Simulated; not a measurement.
# CH4, a composed functional: a self-consistent calculation at fixed positions

Program: an electronic-structure code (development build), plane waves with its own PAW datasets. The system is an isolated atom, molecule or cluster in a periodic box.

## Input

Lengths are in Å, energies in eV and positions fractional. Keys for the starting density, mixing and convergence are left out.

```yaml
crystal:
  lattice:
    - [9.382629, 0.0, 0.0]
    - [0.0, 9.671433, 0.0]
    - [0.0, 0.0, 9.663409]
  atoms:
    - { symbol: C, position: [0.502305267, 0.509306428, 0.487805767] }
    - { symbol: H, position: [0.424818495, 0.587867272, 0.498801135] }
    - { symbol: H, position: [0.550997328, 0.496984726, 0.587525067] }
    - { symbol: H, position: [0.575181505, 0.529897236, 0.412474933] }
    - { symbol: H, position: [0.447581387, 0.412132728, 0.466774123] }
kpoints:
  mp_grid: { grid: [1, 1, 1], shift: [0.0, 0.0, 0.0] }
magnetization:
  spin_polarized: false
scf:
  occupations: { method: fermi_dirac, width: 0.0373 }
  lower_state_search: "off"
hamiltonian:
  pseudopotentials: { kind: paw }
  xc: { exchange: r2scan, correlation: pbe }
basis:
  ecutwfc: 500
```

## Result

- Free energy: -317.1256 eV per cell, -63.4251 eV per atom (its zero depends on the PAW datasets)
- Energy extrapolated to zero smearing: -317.1256 eV per cell
- Valence electrons: 8
- k-points at the start of the run: 1
- Spin: not polarised

Electrons near each atom are the smooth valence density's integral over a sphere (radii in Å: C 1.06, H 0.66). The spheres may overlap, only waves up to 11 Å⁻¹ are summed, and the values aren't ionic charges.

| Atom | Electrons |
|---|---|
| C 1 | 4.76 |
| H 2 | 0.92 |
| H 3 | 0.90 |
| H 4 | 0.97 |
| H 5 | 0.88 |

Long-wave Fourier components of the smooth valence density, as its integral over the cell times exp(-iG·r), in electrons:

| h k l | d, Å | Re | Im |
|---|---|---|---|
| 0 1 0 | 9.671 | -7.34 | 0.38 |
| 0 0 1 | 9.663 | -7.34 | -0.50 |
| 1 0 0 | 9.383 | -7.33 | 0.05 |
| 0 1 1 | 6.836 | 6.76 | 0.09 |
| 0 1 -1 | 6.836 | 6.72 | -0.79 |
| 1 1 0 | 6.734 | 6.72 | -0.46 |
| 1 -1 0 | 6.734 | 6.75 | 0.20 |
| 1 0 1 | 6.732 | 6.73 | 0.48 |
| 1 0 -1 | 6.732 | 6.73 | -0.40 |
| 1 1 1 | 5.525 | -6.20 | 0.02 |
| 1 1 -1 | 5.525 | -6.17 | 0.67 |
| 1 -1 1 | 5.525 | -6.18 | -0.71 |
| 1 -1 -1 | 5.525 | -6.20 | 0.19 |
| 0 2 0 | 4.836 | 5.70 | -0.66 |

This state isn't known to be the ground state.
